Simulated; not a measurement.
# ThCl6Cs2, r2SCAN: a self-consistent calculation at fixed positions

Program: an electronic-structure code (development build), plane waves with its own PAW datasets. The cell is a known structure type with other elements put in, at an estimated volume, with no exact symmetry. It was generated, and needn't be a real material.

## Input

Lengths are in Å, energies in eV and positions fractional. Keys for the starting density, mixing and convergence are left out.

```yaml
crystal:
  lattice:
    - [7.72837618, -0.01334499, 0.05647535]
    - [-3.87574527, 6.6713047, -0.02162707]
    - [0.04478598, 0.00605312, 6.15515939]
  atoms:
    - { symbol: Th, position: [0.001893, 0.009876, 0.012198] }
    - { symbol: Cl, position: [0.191801, 0.821342, 0.234867] }
    - { symbol: Cl, position: [0.197098, 0.37127, 0.266872] }
    - { symbol: Cl, position: [0.63926, 0.832849, 0.253492] }
    - { symbol: Cl, position: [0.831409, 0.176645, 0.748099] }
    - { symbol: Cl, position: [0.371765, 0.176448, 0.732747] }
    - { symbol: Cl, position: [0.852171, 0.637109, 0.738456] }
    - { symbol: Cs, position: [0.343141, 0.661617, 0.737853] }
    - { symbol: Cs, position: [0.65749, 0.346729, 0.272323] }
kpoints:
  mp_grid: { grid: [3, 3, 3], shift: [0.0, 0.0, 0.5] }
magnetization:
  spin_polarized: false
scf:
  occupations: { method: fermi_dirac, width: 0.0409 }
  lower_state_search: "off"
hamiltonian:
  pseudopotentials: { kind: paw }
  xc: r2scan
basis:
  ecutwfc: 500
```

## Result

- Free energy: -31138.6534 eV per cell, -3459.8504 eV per atom (its zero depends on the PAW datasets)
- Energy extrapolated to zero smearing: -31138.6534 eV per cell
- Valence electrons: 72
- k-points at the start of the run: 14
- Spin: not polarised

Electrons near each atom are the smooth valence density's integral over a sphere (radii in Å: Th 1.40, Cl 1.28, Cs 1.40). The spheres may overlap, only waves up to 11 Å⁻¹ are summed, and the values aren't ionic charges.

| Atom | Electrons |
|---|---|
| Th 1 | 8.25 |
| Cl 2 | 6.19 |
| Cl 3 | 6.20 |
| Cl 4 | 6.20 |
| Cl 5 | 6.20 |
| Cl 6 | 6.19 |
| Cl 7 | 6.18 |
| Cs 8 | 6.67 |
| Cs 9 | 6.67 |

Long-wave Fourier components of the smooth valence density, as its integral over the cell times exp(-iG·r), in electrons:

| h k l | d, Å | Re | Im |
|---|---|---|---|
| 1 -1 0 | 6.696 | 4.13 | 0.26 |
| 1 0 0 | 6.675 | 4.03 | -1.12 |
| 0 1 0 | 6.665 | 4.28 | -0.26 |
| 0 0 1 | 6.155 | 5.69 | -0.52 |
| 1 -1 1 | 4.558 | 8.00 | -0.86 |
| 1 0 1 | 4.556 | 5.43 | 1.00 |
| 0 1 1 | 4.526 | 9.80 | 0.55 |
| 0 1 -1 | 4.517 | 5.64 | 1.21 |
| 1 -1 -1 | 4.505 | 4.19 | 1.97 |
| 1 0 -1 | 4.495 | 9.42 | -1.64 |
| 2 -1 0 | 3.864 | 5.45 | -0.41 |
| 1 -2 0 | 3.858 | 5.71 | 3.01 |
| 1 1 0 | 3.846 | 5.66 | 0.96 |
| 2 -2 0 | 3.348 | -14.6 | 2.21 |

This state isn't known to be the ground state.
